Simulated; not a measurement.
# Zn4Tb4, a composed functional: a self-consistent calculation at fixed positions

Program: an electronic-structure code (development build), plane waves with its own PAW datasets. The cell is strained, with displaced atoms. It was generated, and needn't be a real material.

## Input

Lengths are in Å, energies in eV and positions fractional. Keys for the starting density, mixing and convergence are left out.

```yaml
crystal:
  lattice:
    - [3.607658, 3.542894, -3.516124]
    - [-3.549386, 3.545734, 3.577236]
    - [3.577845, 0.059692, 3.546003]
  atoms:
    - { symbol: Zn, position: [0.242752, 0.223327, 0.504575] }
    - { symbol: Zn, position: [0.735079, 0.78257, 0.490375] }
    - { symbol: Zn, position: [0.520533, 0.009547, 0.982423] }
    - { symbol: Zn, position: [0.028435, 0.512525, 0.982376] }
    - { symbol: Tb, position: [0.989854, 0.977837, 0.018899] }
    - { symbol: Tb, position: [0.492674, 0.513618, 0.967957] }
    - { symbol: Tb, position: [0.757609, 0.236735, 0.505731] }
    - { symbol: Tb, position: [0.256687, 0.764023, 0.470488] }
kpoints:
  mp_grid: { grid: [3, 3, 4], shift: [0.5, 0.0, 0.0] }
magnetization:
  spin_polarized: false
scf:
  occupations: { method: fermi_dirac }
  lower_state_search: "off"
hamiltonian:
  pseudopotentials: { kind: paw }
  xc:
    exchange: { pbe: { weight: 1.0, kappa: 0.878, mu: 0.2472 } }
    correlation: pbe
basis:
  ecutwfc: 420
```

## Result

- Free energy: -53226.2579 eV per cell, -6653.2822 eV per atom (its zero depends on the PAW datasets)
- Energy extrapolated to zero smearing: -53224.7635 eV per cell
- Valence electrons: 124
- k-points at the start of the run: 19
- Spin: not polarised

Electrons near each atom are the smooth valence density's integral over a sphere (radii in Å: Zn 1.40, Tb 1.40). The spheres may overlap, only waves up to 11 Å⁻¹ are summed, and the values aren't ionic charges.

| Atom | Electrons |
|---|---|
| Zn 1 | 11.26 |
| Zn 2 | 11.34 |
| Zn 3 | 11.28 |
| Zn 4 | 11.28 |
| Tb 5 | 16.95 |
| Tb 6 | 16.91 |
| Tb 7 | 16.95 |
| Tb 8 | 16.95 |

Long-wave Fourier components of the smooth valence density, as its integral over the cell times exp(-iG·r), in electrons:

| h k l | d, Å | Re | Im |
|---|---|---|---|
| 0 1 0 | 5.799 | 6.73 | 3.78 |
| 1 0 0 | 5.795 | -0.52 | -0.28 |
| 1 -1 0 | 5.038 | -0.50 | 5.77 |
| 0 0 1 | 5.036 | -0.26 | 0.93 |
| 1 0 1 | 3.848 | -1.41 | -4.58 |
| 0 1 1 | 3.829 | -1.94 | -1.07 |
| 0 1 -1 | 3.776 | -9.51 | 8.05 |
| 1 0 -1 | 3.756 | 2.32 | 3.72 |
| 1 -1 1 | 3.578 | 14.7 | 0.23 |
| 1 -1 -1 | 3.546 | 15.8 | -1.13 |
| 1 1 0 | 3.544 | 15.7 | 4.06 |
| 1 -2 0 | 3.036 | 2.47 | -4.26 |
| 2 -1 0 | 3.034 | -5.70 | -1.99 |
| 1 1 1 | 2.931 | -0.21 | 5.19 |

This state isn't known to be the ground state.
